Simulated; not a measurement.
# H4K6, B3LYP: a self-consistent calculation at fixed positions

Program: an electronic-structure code (development build), plane waves with its own PAW datasets. The cell is a known structure type with other elements put in, at an estimated volume. It was generated, and needn't be a real material.

## Input

Lengths are in Å, energies in eV and positions fractional. Keys for the starting density, mixing and convergence are left out.

```yaml
crystal:
  lattice:
    - [1.272282, 5.586741, 5.228287]
    - [1.272282, -5.586741, 5.228287]
    - [5.847522, 0.0, -5.228287]
  atoms:
    - { symbol: H, position: [0.4302, 0.0404, 0.1253] }
    - { symbol: H, position: [0.9596, 0.5698, 0.3747] }
    - { symbol: H, position: [0.5698, 0.9596, 0.8747] }
    - { symbol: H, position: [0.0404, 0.4302, 0.6253] }
    - { symbol: K, position: [0.5, 0.5, 0.5] }
    - { symbol: K, position: [0.5, 0.5, 0.0] }
    - { symbol: K, position: [0.7404, 0.9568, 0.5034] }
    - { symbol: K, position: [0.0432, 0.2596, 0.9966] }
    - { symbol: K, position: [0.2596, 0.0432, 0.4966] }
    - { symbol: K, position: [0.9568, 0.7404, 0.0034] }
kpoints:
  mp_grid: { grid: [2, 2, 2], shift: [0, 0, 0] }
magnetization:
  spin_polarized: false
scf:
  occupations: { method: fermi_dirac }
hamiltonian:
  pseudopotentials: { kind: paw }
  xc: b3lyp
basis:
  ecutwfc: 420
```

## Result

The hybrid ran on the mesh above. Its free energy and density were then corrected to a 3×3×3 mesh, by adding the change that a BLYP run showed between the two meshes.

- Free energy: -9322.8854 eV per cell, -932.2885 eV per atom (its zero depends on the PAW datasets)
- Valence electrons: 58
- k-points at the start of the run: 6
- Spin: not polarised

Electrons near each atom are the smooth valence density's integral over a sphere (radii in Å: H 0.66, K 1.40). The spheres may overlap, only waves up to 11 Å⁻¹ are summed, and the values aren't ionic charges.

| Atom | Electrons |
|---|---|
| H 1 | 0.53 |
| H 2 | 0.53 |
| H 3 | 0.53 |
| H 4 | 0.53 |
| K 5 | 7.81 |
| K 6 | 7.81 |
| K 7 | 7.79 |
| K 8 | 7.79 |
| K 9 | 7.79 |
| K 10 | 7.79 |

Long-wave Fourier components of the smooth valence density, as its integral over the cell times exp(-iG·r), in electrons:

| h k l | d, Å | Re | Im |
|---|---|---|---|
| 0 1 0 | 7.234 | -1.61 | 0.00 |
| 1 0 0 | 7.234 | -1.61 | 0.00 |
| 0 1 -1 | 6.244 | -12.9 | 0.00 |
| 1 0 -1 | 6.244 | 12.9 | 0.00 |
| 1 -1 0 | 5.587 | 16.7 | 0.00 |
| 1 1 0 | 4.746 | 0.38 | 0.00 |
| 1 -1 1 | 4.346 | -2.54 | 0.00 |
| 1 -1 -1 | 4.346 | 2.54 | 0.00 |
| 0 1 1 | 4.289 | -9.74 | 0.00 |
| 1 0 1 | 4.289 | 9.74 | 0.00 |
| 0 2 -1 | 3.817 | -19.6 | 0.00 |
| 2 0 -1 | 3.817 | 19.6 | 0.00 |
| 1 1 -2 | 3.765 | 4.10 | 0.00 |
| 0 1 -2 | 3.677 | -0.23 | 0.00 |

This state isn't known to be the ground state.
